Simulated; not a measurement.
# SiI2, r2SCAN: a self-consistent calculation at fixed positions

Program: an electronic-structure code (development build), plane waves with its own PAW datasets. The cell is a known structure type with other elements put in, at an estimated volume, with no exact symmetry. It was generated, and needn't be a real material.

## Input

Lengths are in Å, energies in eV and positions fractional. Keys for the starting density, mixing and convergence are left out.

```yaml
crystal:
  lattice:
    - [2.07247809, 3.59437805, -0.00378663]
    - [-2.05489779, 3.58422756, -0.02851482]
    - [0.04005703, -0.03020939, 6.67691003]
  atoms:
    - { symbol: Si, position: [0.044052, 0.048113, 0.022594] }
    - { symbol: I, position: [0.378619, 0.35976, 0.271223] }
    - { symbol: I, position: [0.337396, 0.300745, 0.71351] }
kpoints:
  mp_grid: { grid: [5, 5, 3], shift: [0.0, 0.0, 0.0] }
magnetization:
  spin_polarized: false
scf:
  occupations: { method: fermi_dirac }
  lower_state_search: "off"
hamiltonian:
  pseudopotentials: { kind: paw }
  xc: r2scan
basis:
  ecutwfc: 500
```

## Result

- Free energy: -15693.7869 eV per cell, -5231.2623 eV per atom (its zero depends on the PAW datasets)
- Energy extrapolated to zero smearing: -15693.7850 eV per cell
- Valence electrons: 38
- k-points at the start of the run: 38
- Spin: not polarised

Electrons near each atom are the smooth valence density's integral over a sphere (radii in Å: Si 1.40, I 1.40). The spheres may overlap, only waves up to 11 Å⁻¹ are summed, and the values aren't ionic charges.

| Atom | Electrons |
|---|---|
| Si 1 | 2.75 |
| I 2 | 15.09 |
| I 3 | 15.09 |

Long-wave Fourier components of the smooth valence density, as its integral over the cell times exp(-iG·r), in electrons:

| h k l | d, Å | Re | Im |
|---|---|---|---|
| 0 0 1 | 6.676 | -2.49 | -0.58 |
| 1 1 0 | 3.589 | -7.10 | 19.6 |
| 1 0 0 | 3.586 | -13.0 | -18.3 |
| 0 1 0 | 3.570 | -9.53 | -20.3 |
| 0 0 2 | 3.338 | -19.3 | -2.36 |
| 1 1 -1 | 3.173 | 0.10 | 2.32 |
| 0 1 -1 | 3.168 | 1.02 | -0.30 |
| 1 0 1 | 3.167 | 4.81 | 4.71 |
| 1 0 -1 | 3.151 | 1.77 | 0.62 |
| 1 1 1 | 3.149 | 5.09 | -9.74 |
| 0 1 1 | 3.129 | 4.27 | 6.22 |
| 0 1 -2 | 2.457 | 9.70 | 13.5 |
| 1 1 -2 | 2.455 | 5.22 | -15.9 |
| 1 0 2 | 2.450 | 8.41 | 11.9 |

This state isn't known to be the ground state.
